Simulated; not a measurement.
# PrCl4, r2SCAN: a self-consistent calculation at fixed positions

Program: an electronic-structure code (development build), plane waves with its own PAW datasets. The system is an isolated atom, molecule or cluster in a periodic box.

## Input

Lengths are in Å, energies in eV and positions fractional. Keys for the starting density, mixing and convergence are left out.

```yaml
crystal:
  lattice:
    - [11.566625, 0.0, 0.0]
    - [0.0, 11.566625, 0.0]
    - [0.0, 0.0, 11.566625]
  atoms:
    - { symbol: Pr, position: [0.5, 0.5, 0.5], spin: 2 }
    - { symbol: Cl, position: [0.638647831, 0.638647831, 0.638647831] }
    - { symbol: Cl, position: [0.638647831, 0.361352169, 0.361352169] }
    - { symbol: Cl, position: [0.361352169, 0.638647831, 0.361352169] }
    - { symbol: Cl, position: [0.361352169, 0.361352169, 0.638647831] }
kpoints:
  mp_grid: { grid: [1, 1, 1], shift: [0.0, 0.0, 0.0] }
magnetization:
  spin_polarized: true
scf:
  occupations: { method: gaussian, width: 0.0136 }
hamiltonian:
  pseudopotentials: { kind: paw }
  xc: r2scan
total_charge: 1
basis:
  ecutwfc: 500
```

## Result

- Free energy: -11282.3606 eV per cell, -2256.4721 eV per atom (its zero depends on the PAW datasets)
- Energy extrapolated to zero smearing: -11282.3606 eV per cell
- Valence electrons: 40
- k-points at the start of the run: 1 (the crystal's symmetry wasn't imposed)
- Spin: collinear
- Total spin moment of the cell: about 0.0 μB

Electrons near each atom are the smooth valence density's integral over a sphere (radii in Å: Pr 1.40, Cl 1.28). The spheres may overlap, only waves up to 11 Å⁻¹ are summed, and the values aren't ionic charges. The spin moments are the program's own, from other spheres that don't overlap.

| Atom | Electrons | Spin moment, μB |
|---|---|---|
| Pr 1 | 10.14 | 1.91 |
| Cl 2 | 5.99 | -0.44 |
| Cl 3 | 5.99 | -0.44 |
| Cl 4 | 5.99 | -0.44 |
| Cl 5 | 5.99 | -0.44 |

Long-wave Fourier components of the smooth valence density, as its integral over the cell times exp(-iG·r), in electrons:

| h k l | d, Å | Re | Im |
|---|---|---|---|
| 0 0 1 | 11.567 | -28.5 | 0.00 |
| 0 1 0 | 11.567 | -28.5 | 0.00 |
| 1 0 0 | 11.567 | -28.5 | 0.00 |
| 0 1 1 | 8.179 | 21.3 | 0.00 |
| 0 1 -1 | 8.179 | 21.3 | 0.00 |
| 1 0 1 | 8.179 | 21.3 | 0.00 |
| 1 0 -1 | 8.179 | 21.3 | 0.00 |
| 1 1 0 | 8.179 | 21.3 | 0.00 |
| 1 -1 0 | 8.179 | 21.3 | 0.00 |
| 1 1 1 | 6.678 | -16.6 | -10.8 |
| 1 1 -1 | 6.678 | -16.6 | 10.8 |
| 1 -1 1 | 6.678 | -16.6 | 10.8 |
| 1 -1 -1 | 6.678 | -16.6 | -10.8 |
| 0 0 2 | 5.783 | 5.78 | 0.00 |

This state isn't known to be the ground state.
